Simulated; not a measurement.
# FeTi2O7, PBE +U: a self-consistent calculation at fixed positions

Program: an electronic-structure code (development build), plane waves with its own PAW datasets. The cell is a crystal's, with a point defect. It was generated, and needn't be a real material.

## Input

Lengths are in Å, energies in eV and positions fractional. Keys for the starting density, mixing and convergence are left out.

```yaml
crystal:
  lattice:
    - [0.000964, 2.788273, 0.001618]
    - [5.057358, -1.390614, 3.052002]
    - [5.058892, 1.394117, -3.052949]
  atoms:
    - { symbol: Fe, position: [0.63808, 0.680992, 0.330854] }
    - { symbol: Ti, position: [0.726222, 0.216328, 0.782909] }
    - { symbol: Ti, position: [0.937176, 0.67134, 0.874543] }
    - { symbol: O, position: [0.057468, 0.005248, 0.008114] }
    - { symbol: O, position: [0.629545, 0.919515, 0.678997] }
    - { symbol: O, position: [0.5529, 0.303164, 0.085037] }
    - { symbol: O, position: [0.181699, 0.881952, 0.437456] }
    - { symbol: O, position: [0.256533, 0.58944, 0.098176] }
    - { symbol: O, position: [0.361049, 0.272189, 0.520044] }
    - { symbol: O, position: [0.380649, 0.4832, 0.733842] }
kpoints:
  mp_grid: { grid: [7, 4, 4], shift: [0.5, 0.0, 0.0] }
magnetization:
  spin_polarized: false
scf:
  occupations: { method: fermi_dirac, width: 0.0457 }
  lower_state_search: "off"
hamiltonian:
  pseudopotentials: { kind: paw }
  xc: pbe
  hubbard:
    projectors: all-electron-ortho-atomic
    sites:
      - { species: Fe, l: d, u_eff: 5.26 }
      - { species: Ti, l: d, u_eff: 6.73 }
basis:
  ecutwfc: 420
```

## Result

- Free energy: -13430.4951 eV per cell, -1343.0495 eV per atom (its zero depends on the PAW datasets)
- Energy extrapolated to zero smearing: -13430.4689 eV per cell
- Valence electrons: 82
- k-points at the start of the run: 58
- Spin: not polarised

Electrons near each atom are the smooth valence density's integral over a sphere (radii in Å: Fe 1.40, Ti 1.40, O 0.95). The spheres may overlap, only waves up to 11 Å⁻¹ are summed, and the values aren't ionic charges.

| Atom | Electrons |
|---|---|
| Fe 1 | 15.82 |
| Ti 2 | 12.20 |
| Ti 3 | 12.55 |
| O 4 | 5.78 |
| O 5 | 5.69 |
| O 6 | 5.49 |
| O 7 | 5.42 |
| O 8 | 5.83 |
| O 9 | 5.62 |
| O 10 | 5.77 |

Eigenvalues of the Hubbard occupation matrices (for one spin):

- Fe 1 3d: 0.25 0.27 0.75 0.97 0.98
- Ti 2 3d: 0.14 0.20 0.22 0.23 0.29
- Ti 3 3d: 0.15 0.18 0.21 0.26 0.30

Long-wave Fourier components of the smooth valence density, as its integral over the cell times exp(-iG·r), in electrons:

| h k l | d, Å | Re | Im |
|---|---|---|---|
| 0 0 1 | 5.228 | 3.27 | 6.80 |
| 0 1 0 | 5.228 | -6.70 | 9.53 |
| 0 1 1 | 5.058 | 9.19 | 0.99 |
| 0 1 -1 | 3.053 | -14.1 | -6.71 |
| 0 1 2 | 2.952 | -7.99 | -5.55 |
| 0 2 1 | 2.952 | 0.77 | -5.22 |
| 1 0 1 | 2.688 | 6.69 | 5.57 |
| 1 -1 0 | 2.688 | 9.39 | -4.60 |
| 0 0 2 | 2.614 | -3.91 | 8.07 |
| 0 2 0 | 2.614 | -11.0 | -8.07 |
| 1 0 0 | 2.538 | -8.44 | 5.81 |
| 1 -1 1 | 2.535 | -7.06 | -14.8 |
| 0 2 2 | 2.529 | 15.0 | -4.88 |
| 1 1 1 | 2.269 | -5.91 | 9.02 |

This state isn't known to be the ground state.
